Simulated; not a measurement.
# V2O8Fe4, PBE +U: a self-consistent calculation at fixed positions

Program: an electronic-structure code (development build), plane waves with its own PAW datasets. The cell is a known structure type with other elements put in, at an estimated volume. It was generated, and needn't be a real material.

## Input

Lengths are in Å, energies in eV and positions fractional. Keys for the starting density, mixing and convergence are left out.

```yaml
crystal:
  lattice:
    - [0.0, 5.76012739, 0.0]
    - [5.76012739, 0.0, 0.0]
    - [2.88006369, 2.88006369, -4.25009348]
  atoms:
    - { symbol: V, position: [0.0, 0.0, 0.0], spin: 2.0 }
    - { symbol: V, position: [0.75, 0.25, 0.5], spin: 2.0 }
    - { symbol: O, position: [0.631, 0.392, 0.216] }
    - { symbol: O, position: [0.142, 0.403, 0.716] }
    - { symbol: O, position: [0.153, 0.392, 0.216] }
    - { symbol: O, position: [0.142, 0.881, 0.716] }
    - { symbol: O, position: [0.119, 0.858, 0.284] }
    - { symbol: O, position: [0.608, 0.369, 0.784] }
    - { symbol: O, position: [0.597, 0.858, 0.284] }
    - { symbol: O, position: [0.608, 0.847, 0.784] }
    - { symbol: Fe, position: [0.875, 0.625, 0.75], spin: 4.0 }
    - { symbol: Fe, position: [0.375, 0.625, 0.25], spin: -4.0 }
    - { symbol: Fe, position: [0.375, 0.625, 0.75], spin: -4.0 }
    - { symbol: Fe, position: [0.375, 0.125, 0.25], spin: -4.0 }
kpoints:
  mp_grid: { grid: [4, 4, 4], shift: [0.0, 0.0, 0.5] }
magnetization:
  spin_polarized: true
scf:
  occupations: { method: cold, width: 0.0202 }
hamiltonian:
  pseudopotentials: { kind: paw }
  xc: pbe
  hubbard:
    projectors: all-electron-ortho-atomic
    sites:
      - { species: Fe, l: d, u_eff: 6.88 }
      - { species: V, l: d, u_eff: 6.48 }
basis:
  ecutwfc: 420
```

## Result

- Free energy: -28268.4658 eV per cell, -2019.1761 eV per atom (its zero depends on the PAW datasets)
- Energy extrapolated to zero smearing: -28268.4658 eV per cell
- Valence electrons: 138
- k-points at the start of the run: 22
- Spin: collinear
- Total spin moment of the cell: about -6.0 μB

Electrons near each atom are the smooth valence density's integral over a sphere (radii in Å: V 1.40, O 0.95, Fe 1.40). The spheres may overlap, only waves up to 11 Å⁻¹ are summed, and the values aren't ionic charges. The spin moments are the program's own, from other spheres that don't overlap.

| Atom | Electrons | Spin moment, μB |
|---|---|---|
| V 1 | 12.68 | 1.49 |
| V 2 | 12.68 | 1.49 |
| O 3 | 5.85 | -0.15 |
| O 4 | 5.85 | -0.10 |
| O 5 | 5.85 | -0.19 |
| O 6 | 5.85 | -0.10 |
| O 7 | 5.85 | -0.15 |
| O 8 | 5.85 | -0.10 |
| O 9 | 5.85 | -0.19 |
| O 10 | 5.85 | -0.10 |
| Fe 11 | 16.28 | 3.32 |
| Fe 12 | 16.02 | -3.96 |
| Fe 13 | 16.29 | -3.36 |
| Fe 14 | 16.02 | -3.96 |

Long-wave Fourier components of the smooth valence density, as the integral over the cell of the density times exp(-iG·r), in electrons:

| h k l | d, Å | Re | Im |
|---|---|---|---|
| 1 0 0 | 4.768 | -11.4 | -11.4 |
| 0 1 0 | 4.768 | -11.6 | 11.6 |
| 0 1 1 | 4.768 | -11.6 | -11.6 |
| 1 0 1 | 4.768 | -11.3 | 11.3 |
| 0 0 1 | 4.250 | 0.00 | 0.50 |
| 1 1 0 | 2.941 | 16.7 | 0.00 |
| 1 -1 -1 | 2.941 | 16.7 | 0.00 |
| 1 -1 1 | 2.941 | 16.6 | 0.00 |
| 1 1 2 | 2.941 | 16.6 | 0.00 |
| 0 2 1 | 2.880 | 16.7 | 0.00 |
| 2 0 1 | 2.880 | 15.8 | 0.00 |
| 1 0 -1 | 2.542 | 18.7 | -18.7 |
| 0 1 -1 | 2.542 | 19.0 | 19.0 |
| 0 1 2 | 2.542 | 19.0 | -19.0 |

This state isn't known to be the ground state.
